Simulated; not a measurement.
# Sb4Ti4, PBE: a self-consistent calculation at fixed positions

Program: an electronic-structure code (development build), plane waves with its own PAW datasets. The cell is a known structure type with other elements put in, then strained and with its atoms displaced. It was generated, and needn't be a real material.

## Input

Lengths are in Å, energies in eV and positions fractional. Keys for the starting density, mixing and convergence are left out.

```yaml
crystal:
  lattice:
    - [1.962168, 3.413702, -0.049301]
    - [-2.034867, 3.455674, 0.043593]
    - [-0.313042, -0.011106, 12.723332]
  atoms:
    - { symbol: Sb, position: [0.958754, 0.006797, 0.002912] }
    - { symbol: Sb, position: [0.994607, 0.01926, 0.505751] }
    - { symbol: Sb, position: [0.30702, 0.347921, 0.747403] }
    - { symbol: Sb, position: [0.682437, 0.64109, 0.253949] }
    - { symbol: Ti, position: [0.294614, 0.351438, 0.132096] }
    - { symbol: Ti, position: [0.67021, 0.617103, 0.619275] }
    - { symbol: Ti, position: [0.400488, 0.364986, 0.370363] }
    - { symbol: Ti, position: [0.697476, 0.663817, 0.87899] }
kpoints:
  mp_grid: { grid: [5, 5, 2], shift: [0.5, 0.5, 0.5] }
magnetization:
  spin_polarized: false
scf:
  occupations: { method: fermi_dirac }
  lower_state_search: "off"
hamiltonian:
  pseudopotentials: { kind: paw }
  xc: pbe
basis:
  ecutwfc: 420
```

## Result

- Free energy: -35938.7094 eV per cell, -4492.3387 eV per atom (its zero depends on the PAW datasets)
- Energy extrapolated to zero smearing: -35938.5909 eV per cell
- Valence electrons: 108
- k-points at the start of the run: 25
- Spin: not polarised

Electrons near each atom are the smooth valence density's integral over a sphere (radii in Å: Sb 1.40, Ti 1.40). The spheres may overlap, only waves up to 11 Å⁻¹ are summed, and the values aren't ionic charges.

| Atom | Electrons |
|---|---|
| Sb 1 | 13.35 |
| Sb 2 | 13.39 |
| Sb 3 | 13.31 |
| Sb 4 | 13.44 |
| Ti 5 | 10.86 |
| Ti 6 | 10.95 |
| Ti 7 | 10.97 |
| Ti 8 | 10.83 |

Long-wave Fourier components of the smooth valence density, as its integral over the cell times exp(-iG·r), in electrons:

| h k l | d, Å | Re | Im |
|---|---|---|---|
| 0 0 1 | 12.713 | -0.81 | -0.84 |
| 0 0 2 | 6.356 | -0.35 | -1.16 |
| 0 0 3 | 4.237 | 0.96 | 3.23 |
| 0 1 0 | 3.484 | -12.7 | -2.27 |
| 1 1 0 | 3.434 | -1.52 | 1.01 |
| 1 0 0 | 3.421 | -3.27 | 4.88 |
| 0 1 1 | 3.395 | 0.30 | 2.75 |
| 1 0 -1 | 3.339 | 4.63 | -2.29 |
| 0 1 -1 | 3.326 | 3.86 | 0.31 |
| 1 1 -1 | 3.317 | -9.27 | 5.86 |
| 1 1 1 | 3.313 | -3.02 | 0.38 |
| 1 0 1 | 3.269 | 2.81 | 3.14 |
| 0 0 4 | 3.178 | 7.21 | -2.24 |
| 0 1 2 | 3.109 | 26.9 | 0.54 |

This state isn't known to be the ground state.
